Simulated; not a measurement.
# Mo2S8Cl2Ti2, r2SCAN: a self-consistent calculation at fixed positions

Program: an electronic-structure code (development build), plane waves with its own PAW datasets. The cell is a known structure type with other elements put in, at an estimated volume. It was generated, and needn't be a real material.

## Input

Lengths are in Å, energies in eV and positions fractional. Keys for the starting density, mixing and convergence are left out.

```yaml
crystal:
  lattice:
    - [7.8485693, 0.0, 0.0]
    - [0.0, 7.8485693, 0.0]
    - [0.0, 0.0, 5.97451207]
  atoms:
    - { symbol: Mo, position: [0.75, 0.25, 0.0] }
    - { symbol: Mo, position: [0.25, 0.75, 0.0] }
    - { symbol: S, position: [0.25, 0.9608, 0.2067] }
    - { symbol: S, position: [0.5392, 0.25, 0.2067] }
    - { symbol: S, position: [0.25, 0.5392, 0.2067] }
    - { symbol: S, position: [0.9608, 0.25, 0.2067] }
    - { symbol: S, position: [0.75, 0.0392, 0.7933] }
    - { symbol: S, position: [0.0392, 0.75, 0.7933] }
    - { symbol: S, position: [0.75, 0.4608, 0.7933] }
    - { symbol: S, position: [0.4608, 0.75, 0.7933] }
    - { symbol: Cl, position: [0.25, 0.25, 0.7091] }
    - { symbol: Cl, position: [0.75, 0.75, 0.2909] }
    - { symbol: Ti, position: [0.25, 0.25, 0.2704] }
    - { symbol: Ti, position: [0.75, 0.75, 0.7296] }
kpoints:
  mp_grid: { grid: [3, 3, 3], shift: [0.5, 0.5, 0.0] }
magnetization:
  spin_polarized: false
scf:
  occupations: { method: fermi_dirac, width: 0.0223 }
  lower_state_search: "off"
hamiltonian:
  pseudopotentials: { kind: paw }
  xc: r2scan
basis:
  ecutwfc: 500
```

## Result

- Free energy: -24365.9913 eV per cell, -1740.4279 eV per atom (its zero depends on the PAW datasets)
- Energy extrapolated to zero smearing: -24365.9857 eV per cell
- Valence electrons: 114
- k-points at the start of the run: 6
- Spin: not polarised

Electrons near each atom are the smooth valence density's integral over a sphere (radii in Å: Mo 1.40, S 1.32, Cl 1.28, Ti 1.40). The spheres may overlap, only waves up to 11 Å⁻¹ are summed, and the values aren't ionic charges.

| Atom | Electrons |
|---|---|
| Mo 1 | 13.76 |
| Mo 2 | 13.76 |
| S 3 | 5.65 |
| S 4 | 5.65 |
| S 5 | 5.65 |
| S 6 | 5.65 |
| S 7 | 5.65 |
| S 8 | 5.65 |
| S 9 | 5.65 |
| S 10 | 5.65 |
| Cl 11 | 6.14 |
| Cl 12 | 6.14 |
| Ti 13 | 11.05 |
| Ti 14 | 11.05 |

Long-wave Fourier components of the smooth valence density, as its integral over the cell times exp(-iG·r), in electrons:

| h k l | d, Å | Re | Im |
|---|---|---|---|
| 0 0 1 | 5.974 | 28.2 | 0.00 |
| 1 1 0 | 5.550 | 0.60 | 0.00 |
| 1 -1 0 | 5.550 | -0.60 | 0.00 |
| 0 1 1 | 4.754 | -20.6 | 0.00 |
| 0 1 -1 | 4.754 | 20.6 | 0.00 |
| 1 0 1 | 4.754 | -20.6 | 0.00 |
| 1 0 -1 | 4.754 | 20.6 | 0.00 |
| 1 1 1 | 4.066 | 26.3 | 0.00 |
| 1 1 -1 | 4.066 | 26.3 | 0.00 |
| 1 -1 1 | 4.066 | -26.3 | 0.00 |
| 1 -1 -1 | 4.066 | -26.3 | 0.00 |
| 0 2 0 | 3.924 | -47.1 | 0.00 |
| 2 0 0 | 3.924 | -47.1 | 0.00 |
| 0 2 1 | 3.280 | -13.0 | 0.00 |

This state isn't known to be the ground state.
